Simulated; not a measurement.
# Pt2Si2Th, PBE: a self-consistent calculation at fixed positions

Program: an electronic-structure code (development build), plane waves with its own PAW datasets. The cell is a known structure type with other elements put in, at an estimated volume. It was generated, and needn't be a real material.

## Input

Lengths are in Å, energies in eV and positions fractional. Keys for the starting density, mixing and convergence are left out.

```yaml
crystal:
  lattice:
    - [0.0, 4.232959, 0.0]
    - [4.232959, 0.0, 0.0]
    - [2.116479, 2.116479, -5.065319]
  atoms:
    - { symbol: Pt, position: [0.75, 0.25, 0.5] }
    - { symbol: Pt, position: [0.25, 0.75, 0.5] }
    - { symbol: Si, position: [0.37, 0.37, 0.26] }
    - { symbol: Si, position: [0.63, 0.63, 0.74] }
    - { symbol: Th, position: [0.0, 0.0, 0.0] }
kpoints:
  mp_grid: { grid: [5, 5, 4], shift: [0.0, 0.0, 0.0] }
magnetization:
  spin_polarized: false
scf:
  occupations: { method: gaussian, width: 0.0804 }
  lower_state_search: "off"
hamiltonian:
  pseudopotentials: { kind: paw }
  xc: pbe
basis:
  ecutwfc: 420
```

## Result

- Free energy: -39556.2281 eV per cell, -7911.2456 eV per atom (its zero depends on the PAW datasets)
- Energy extrapolated to zero smearing: -39556.2217 eV per cell
- Valence electrons: 56
- k-points at the start of the run: 33
- Spin: not polarised

Electrons near each atom are the smooth valence density's integral over a sphere (radii in Å: Pt 1.40, Si 1.40, Th 1.40). The spheres may overlap, only waves up to 11 Å⁻¹ are summed, and the values aren't ionic charges.

| Atom | Electrons |
|---|---|
| Pt 1 | 17.28 |
| Pt 2 | 17.28 |
| Si 3 | 3.79 |
| Si 4 | 3.79 |
| Th 5 | 8.49 |

Long-wave Fourier components of the smooth valence density, as its integral over the cell times exp(-iG·r), in electrons:

| h k l | d, Å | Re | Im |
|---|---|---|---|
| 0 0 1 | 5.065 | -22.4 | 0.00 |
| 0 1 0 | 3.906 | 3.27 | 0.00 |
| 0 1 1 | 3.906 | 3.27 | 0.00 |
| 1 0 0 | 3.906 | 3.27 | 0.00 |
| 1 0 1 | 3.906 | 3.27 | 0.00 |
| 1 1 1 | 2.993 | -15.9 | 0.00 |
| 1 -1 0 | 2.993 | -15.9 | 0.00 |
| 0 1 2 | 2.640 | 3.83 | 0.00 |
| 0 1 -1 | 2.640 | 3.82 | 0.00 |
| 1 0 2 | 2.640 | 3.83 | 0.00 |
| 1 0 -1 | 2.640 | 3.82 | 0.00 |
| 1 1 0 | 2.577 | 21.0 | 0.00 |
| 1 1 2 | 2.577 | 21.0 | 0.00 |
| 1 -1 1 | 2.577 | 21.0 | 0.00 |

This state isn't known to be the ground state.
